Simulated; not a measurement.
# Ti2B4C4S4, LDA: a self-consistent calculation at fixed positions

Program: an electronic-structure code (development build), plane waves with its own PAW datasets. The cell is a known structure type with other elements put in, at an estimated volume. It was generated, and needn't be a real material.

## Input

Lengths are in Å, energies in eV and positions fractional. Keys for the starting density, mixing and convergence are left out.

```yaml
crystal:
  lattice:
    - [5.38047269, 1.92757715, 0.0]
    - [7.01457333, -1.92757615, -5.95368089]
    - [1.63410064, 3.8551533, -5.95368089]
  atoms:
    - { symbol: Ti, position: [0.0, 0.0, 0.0] }
    - { symbol: Ti, position: [0.5, 0.5, 0.5] }
    - { symbol: B, position: [0.3694, 0.3416, 0.4861] }
    - { symbol: B, position: [0.8694, 0.8416, 0.9861] }
    - { symbol: B, position: [0.1306, 0.1584, 0.0139] }
    - { symbol: B, position: [0.6306, 0.6584, 0.5139] }
    - { symbol: C, position: [0.24415, 0.26285, 0.50935] }
    - { symbol: C, position: [0.74415, 0.76285, 0.00935] }
    - { symbol: C, position: [0.25585, 0.23715, 0.99065] }
    - { symbol: C, position: [0.75585, 0.73715, 0.49065] }
    - { symbol: S, position: [0.0746, 0.1768, 0.5511] }
    - { symbol: S, position: [0.5746, 0.6768, 0.0511] }
    - { symbol: S, position: [0.4254, 0.3232, 0.9489] }
    - { symbol: S, position: [0.9254, 0.8232, 0.4489] }
kpoints:
  mp_grid: { grid: [4, 3, 3], shift: [0.0, 0.5, 0.5] }
magnetization:
  spin_polarized: false
scf:
  occupations: { method: cold, width: 0.0169 }
hamiltonian:
  pseudopotentials: { kind: paw }
  xc: lda
basis:
  ecutwfc: 420
```

## Result

- Free energy: -9928.8169 eV per cell, -709.2012 eV per atom (its zero depends on the PAW datasets)
- Energy extrapolated to zero smearing: -9928.8171 eV per cell
- Valence electrons: 76
- k-points at the start of the run: 19
- Spin: not polarised

Electrons near each atom are the smooth valence density's integral over a sphere (radii in Å: Ti 1.40, B 1.15, C 1.06, S 1.32). The spheres may overlap, only waves up to 11 Å⁻¹ are summed, and the values aren't ionic charges.

| Atom | Electrons |
|---|---|
| Ti 1 | 10.94 |
| Ti 2 | 10.94 |
| B 3 | 3.59 |
| B 4 | 3.59 |
| B 5 | 3.59 |
| B 6 | 3.59 |
| C 7 | 4.69 |
| C 8 | 4.69 |
| C 9 | 4.69 |
| C 10 | 4.69 |
| S 11 | 5.96 |
| S 12 | 5.96 |
| S 13 | 5.96 |
| S 14 | 5.96 |

Long-wave Fourier components of the smooth valence density, as its integral over the cell times exp(-iG·r), in electrons:

| h k l | d, Å | Re | Im |
|---|---|---|---|
| 0 1 1 | 5.954 | 24.4 | 0.00 |
| 1 1 0 | 5.189 | 3.84 | 0.00 |
| 1 2 1 | 4.554 | 23.7 | 0.00 |
| 1 0 1 | 3.614 | 11.9 | 0.00 |
| 0 1 -1 | 3.614 | 11.9 | 0.00 |
| 1 0 -1 | 3.482 | 7.88 | 0.00 |
| 1 1 2 | 3.224 | -4.22 | 0.00 |
| 0 2 0 | 3.224 | -4.21 | 0.00 |
| 0 2 2 | 2.977 | -7.26 | 0.00 |
| 1 -1 0 | 2.970 | 37.3 | 0.00 |
| 0 0 2 | 2.970 | 37.3 | 0.00 |
| 1 3 2 | 2.940 | 16.6 | 0.00 |
| 2 3 1 | 2.649 | 16.0 | 0.00 |
| 2 2 0 | 2.594 | 9.34 | 0.00 |

This state isn't known to be the ground state.
